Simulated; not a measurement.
# Rh3Fe3Ge2F2Ta2, a composed functional: a self-consistent calculation at fixed positions

Program: an electronic-structure code (development build), plane waves with its own PAW datasets. The cell is a stack of two films. It was generated, and needn't be a real material.

## Input

Lengths are in Å, energies in eV and positions fractional. Keys for the starting density, mixing and convergence are left out.

```yaml
crystal:
  lattice:
    - [3.301704, -0.116169, -0.018518]
    - [-0.116169, 3.094959, -0.016552]
    - [-0.099116, -0.088593, 16.779603]
  atoms:
    - { symbol: Rh, position: [0.732677, 0.768193, 0.121488] }
    - { symbol: Rh, position: [0.776379, 0.82613, 0.278613] }
    - { symbol: Rh, position: [0.64625, 0.783054, 0.431619] }
    - { symbol: Fe, position: [0.193943, 0.15447, 0.037526] }
    - { symbol: Fe, position: [0.184289, 0.224937, 0.195117] }
    - { symbol: Fe, position: [0.194072, 0.197281, 0.356988] }
    - { symbol: Ge, position: [0.0189, 0.623376, 0.947036] }
    - { symbol: Ge, position: [0.52747, 0.242807, 0.941702] }
    - { symbol: F, position: [0.432555, 0.69647, 0.739465] }
    - { symbol: F, position: [0.956632, 0.226792, 0.642908] }
    - { symbol: Ta, position: [0.539726, 0.717647, 0.568855] }
    - { symbol: Ta, position: [0.971617, 0.149513, 0.82353] }
kpoints:
  mp_grid: { grid: [6, 6, 1], shift: [0.5, 0.0, 0.5] }
magnetization:
  spin_polarized: false
scf:
  occupations: { method: fermi_dirac, width: 0.0765 }
  lower_state_search: "off"
hamiltonian:
  pseudopotentials: { kind: paw }
  xc: { exchange: r2scan, correlation: pbe }
basis:
  ecutwfc: 500
```

## Result

- Free energy: -62794.2217 eV per cell, -5232.8518 eV per atom (its zero depends on the PAW datasets)
- Energy extrapolated to zero smearing: -62794.0625 eV per cell
- Valence electrons: 167
- k-points at the start of the run: 18
- Spin: not polarised

Electrons near each atom are the smooth valence density's integral over a sphere (radii in Å: Rh 1.40, Fe 1.40, Ge 1.40, F 0.96, Ta 1.40). The spheres may overlap, only waves up to 11 Å⁻¹ are summed, and the values aren't ionic charges.

| Atom | Electrons |
|---|---|
| Rh 1 | 16.40 |
| Rh 2 | 16.55 |
| Rh 3 | 16.44 |
| Fe 4 | 16.69 |
| Fe 5 | 15.96 |
| Fe 6 | 16.08 |
| Ge 7 | 14.70 |
| Ge 8 | 14.91 |
| F 9 | 6.68 |
| F 10 | 6.70 |
| Ta 11 | 10.95 |
| Ta 12 | 11.15 |

Long-wave Fourier components of the smooth valence density, as its integral over the cell times exp(-iG·r), in electrons:

| h k l | d, Å | Re | Im |
|---|---|---|---|
| 0 0 1 | 16.778 | 20.0 | -27.5 |
| 0 0 2 | 8.389 | 7.18 | 9.96 |
| 0 0 3 | 5.593 | 11.6 | 5.08 |
| 0 0 4 | 4.194 | -6.26 | 9.14 |
| 0 0 5 | 3.356 | 12.3 | 13.7 |
| 1 0 0 | 3.295 | 7.36 | 1.01 |
| 1 0 -1 | 3.240 | 14.6 | -6.46 |
| 1 0 1 | 3.226 | 14.5 | -15.7 |
| 0 1 0 | 3.089 | 15.9 | -2.98 |
| 1 0 -2 | 3.079 | -11.3 | -1.57 |
| 1 0 2 | 3.054 | -10.3 | 0.68 |
| 0 1 -1 | 3.044 | -3.27 | -4.56 |
| 0 1 1 | 3.032 | 1.19 | -31.1 |
| 0 1 -2 | 2.909 | -10.9 | 1.26 |

This state isn't known to be the ground state.
